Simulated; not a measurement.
# Cu4Sc2, PBEsol: a self-consistent calculation at fixed positions

Program: an electronic-structure code (development build), plane waves with its own PAW datasets. The cell is a known structure type with other elements put in, at an estimated volume. It was generated, and needn't be a real material.

## Input

Lengths are in Å, energies in eV and positions fractional. Keys for the starting density, mixing and convergence are left out.

```yaml
crystal:
  lattice:
    - [0.0, 3.57687, 3.57687]
    - [3.57687, 0.0, 3.57687]
    - [3.57687, 3.57687, 0.0]
  atoms:
    - { symbol: Cu, position: [0.625, 0.625, 0.625] }
    - { symbol: Cu, position: [0.125, 0.625, 0.625] }
    - { symbol: Cu, position: [0.625, 0.625, 0.125] }
    - { symbol: Cu, position: [0.625, 0.125, 0.625] }
    - { symbol: Sc, position: [0.0, 0.0, 0.0] }
    - { symbol: Sc, position: [0.25, 0.25, 0.25] }
kpoints:
  mp_grid: { grid: [4, 4, 4], shift: [0.0, 0.0, 0.0] }
magnetization:
  spin_polarized: false
scf:
  occupations: { method: fermi_dirac, width: 0.0667 }
  lower_state_search: "off"
hamiltonian:
  pseudopotentials: { kind: paw }
  xc: pbesol
basis:
  ecutwfc: 420
```

## Result

- Free energy: -30579.0515 eV per cell, -5096.5086 eV per atom (its zero depends on the PAW datasets)
- Energy extrapolated to zero smearing: -30579.0034 eV per cell
- Valence electrons: 98
- k-points at the start of the run: 8
- Spin: not polarised

Electrons near each atom are the smooth valence density's integral over a sphere (radii in Å: Cu 1.40, Sc 1.40). The spheres may overlap, only waves up to 11 Å⁻¹ are summed, and the values aren't ionic charges.

| Atom | Electrons |
|---|---|
| Cu 1 | 18.76 |
| Cu 2 | 18.76 |
| Cu 3 | 18.76 |
| Cu 4 | 18.76 |
| Sc 5 | 9.47 |
| Sc 6 | 9.47 |

Long-wave Fourier components of the smooth valence density, as the integral over the cell of the density times exp(-iG·r), in electrons:

| h k l | d, Å | Re | Im |
|---|---|---|---|
| 0 0 1 | 4.130 | -15.3 | 15.3 |
| 0 1 0 | 4.130 | -15.3 | 15.3 |
| 1 0 0 | 4.130 | -15.3 | 15.3 |
| 1 1 1 | 4.130 | -15.3 | -15.3 |
| 0 1 -1 | 2.529 | 10.7 | 0.00 |
| 1 0 -1 | 2.529 | 10.7 | 0.00 |
| 1 1 2 | 2.529 | 10.7 | 0.00 |
| 1 2 1 | 2.529 | 10.7 | 0.00 |
| 1 -1 0 | 2.529 | 10.7 | 0.00 |
| 2 1 1 | 2.529 | 10.7 | 0.00 |
| 0 1 2 | 2.157 | 21.5 | 21.5 |
| 0 2 1 | 2.157 | 21.5 | 21.5 |
| 1 0 2 | 2.157 | 21.5 | 21.5 |
| 1 2 2 | 2.157 | 21.5 | -21.5 |

This state isn't known to be the ground state.
